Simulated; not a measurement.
# Ni7Si4Zn3, PBE: a self-consistent calculation at fixed positions

Program: an electronic-structure code (development build), plane waves with its own PAW datasets. The cell is a known structure type with other elements put in, at an estimated volume. It was generated, and needn't be a real material.

## Input

Lengths are in Å, energies in eV and positions fractional. Keys for the starting density, mixing and convergence are left out.

```yaml
crystal:
  lattice:
    - [5.435295, 3.138066, 1.649462]
    - [-5.435295, 3.138066, 1.649462]
    - [0.0, -6.276142, 1.649462]
  atoms:
    - { symbol: Ni, position: [0.54, 0.54, 0.54] }
    - { symbol: Si, position: [0.467, 0.648, 0.879] }
    - { symbol: Si, position: [0.879, 0.467, 0.648] }
    - { symbol: Si, position: [0.648, 0.879, 0.467] }
    - { symbol: Si, position: [0.056, 0.056, 0.056] }
    - { symbol: Ni, position: [0.851, 0.592, 0.028] }
    - { symbol: Ni, position: [0.028, 0.851, 0.592] }
    - { symbol: Ni, position: [0.592, 0.028, 0.851] }
    - { symbol: Zn, position: [0.539, 0.371, 0.097] }
    - { symbol: Zn, position: [0.097, 0.539, 0.371] }
    - { symbol: Zn, position: [0.371, 0.097, 0.539] }
    - { symbol: Ni, position: [0.136, 0.383, 0.974] }
    - { symbol: Ni, position: [0.974, 0.136, 0.383] }
    - { symbol: Ni, position: [0.383, 0.974, 0.136] }
kpoints:
  mp_grid: { grid: [4, 4, 4], shift: [0.0, 0.0, 0.0] }
magnetization:
  spin_polarized: false
scf:
  occupations: { method: fermi_dirac }
  lower_state_search: "off"
hamiltonian:
  pseudopotentials: { kind: paw }
  xc: pbe
basis:
  ecutwfc: 420
```

## Result

- Free energy: -53382.3273 eV per cell, -3813.0234 eV per atom (its zero depends on the PAW datasets)
- Energy extrapolated to zero smearing: -53382.2184 eV per cell
- Valence electrons: 178
- k-points at the start of the run: 14
- Spin: not polarised

Electrons near each atom are the smooth valence density's integral over a sphere (radii in Å: Ni 1.38, Si 1.40, Zn 1.40). The spheres may overlap, only waves up to 11 Å⁻¹ are summed, and the values aren't ionic charges.

| Atom | Electrons |
|---|---|
| Ni 1 | 18.07 |
| Si 2 | 3.53 |
| Si 3 | 3.53 |
| Si 4 | 3.53 |
| Si 5 | 3.62 |
| Ni 6 | 17.90 |
| Ni 7 | 17.90 |
| Ni 8 | 17.90 |
| Zn 9 | 11.75 |
| Zn 10 | 11.75 |
| Zn 11 | 11.75 |
| Ni 12 | 17.88 |
| Ni 13 | 17.88 |
| Ni 14 | 17.88 |

Long-wave Fourier components of the smooth valence density, as its integral over the cell times exp(-iG·r), in electrons:

| h k l | d, Å | Re | Im |
|---|---|---|---|
| 1 0 -1 | 5.435 | -1.65 | 15.4 |
| 1 -1 0 | 5.435 | -1.65 | -15.4 |
| 0 1 -1 | 5.435 | -1.65 | -15.4 |
| 0 0 1 | 4.380 | 2.37 | -5.89 |
| 0 1 0 | 4.380 | 2.37 | -5.89 |
| 1 0 0 | 4.380 | 2.37 | -5.89 |
| 1 1 -1 | 3.410 | -28.2 | 2.74 |
| 1 -1 1 | 3.410 | -28.2 | 2.74 |
| 1 -1 -1 | 3.410 | -28.2 | -2.74 |
| 1 1 -2 | 3.138 | 1.29 | 5.90 |
| 1 -2 1 | 3.138 | 1.29 | 5.90 |
| 2 -1 -1 | 3.138 | 1.29 | -5.90 |
| 0 1 -2 | 2.889 | -47.1 | -2.92 |
| 1 0 -2 | 2.889 | 15.1 | -23.4 |

This state isn't known to be the ground state.
